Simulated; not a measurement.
# Ce2BiO2, PBE: a self-consistent calculation at fixed positions

Program: an electronic-structure code (development build), plane waves with its own PAW datasets. The cell is strained, with displaced atoms. It was generated, and needn't be a real material.

## Input

Lengths are in Å, energies in eV and positions fractional. Keys for the starting density, mixing and convergence are left out.

```yaml
crystal:
  lattice:
    - [-0.010856, 4.051205, -0.014923]
    - [4.073844, -0.010856, 0.007974]
    - [2.017919, 2.045581, -6.938786]
  atoms:
    - { symbol: Ce, position: [0.341591, 0.350997, 0.308945] }
    - { symbol: Ce, position: [0.650981, 0.642183, 0.684159] }
    - { symbol: Bi, position: [0.004581, 0.991743, 0.000223] }
    - { symbol: O, position: [0.239587, 0.740163, 0.500787] }
    - { symbol: O, position: [0.741899, 0.24596, 0.500693] }
kpoints:
  mp_grid: { grid: [5, 5, 3], shift: [0.0, 0.0, 0.0] }
magnetization:
  spin_polarized: false
scf:
  occupations: { method: fermi_dirac }
  lower_state_search: "off"
hamiltonian:
  pseudopotentials: { kind: paw }
  xc: pbe
basis:
  ecutwfc: 420
```

## Result

- Free energy: -26690.4804 eV per cell, -5338.0961 eV per atom (its zero depends on the PAW datasets)
- Energy extrapolated to zero smearing: -26690.2502 eV per cell
- Valence electrons: 51
- k-points at the start of the run: 38
- Spin: not polarised

Electrons near each atom are the smooth valence density's integral over a sphere (radii in Å: Ce 1.40, Bi 1.40, O 0.95). The spheres may overlap, only waves up to 11 Å⁻¹ are summed, and the values aren't ionic charges.

| Atom | Electrons |
|---|---|
| Ce 1 | 9.28 |
| Ce 2 | 9.30 |
| Bi 3 | 12.92 |
| O 4 | 5.65 |
| O 5 | 5.65 |

Long-wave Fourier components of the smooth valence density, as its integral over the cell times exp(-iG·r), in electrons:

| h k l | d, Å | Re | Im |
|---|---|---|---|
| 0 0 1 | 6.935 | -5.75 | -0.12 |
| 0 1 0 | 3.913 | 1.94 | 0.35 |
| 0 1 1 | 3.905 | 3.78 | 0.24 |
| 1 0 1 | 3.896 | 2.89 | -0.64 |
| 1 0 0 | 3.881 | 2.83 | -0.46 |
| 0 0 2 | 3.468 | 10.9 | -0.47 |
| 0 1 -1 | 3.062 | 17.4 | 0.44 |
| 1 0 2 | 3.058 | 17.4 | 0.37 |
| 0 1 2 | 3.051 | 17.2 | 0.99 |
| 1 0 -1 | 3.036 | 17.1 | -0.21 |
| 1 -1 0 | 2.880 | 7.22 | -0.72 |
| 1 1 1 | 2.865 | 7.15 | -0.13 |
| 1 -1 1 | 2.667 | 12.7 | -0.53 |
| 1 -1 -1 | 2.652 | 11.8 | -0.31 |

This state isn't known to be the ground state.
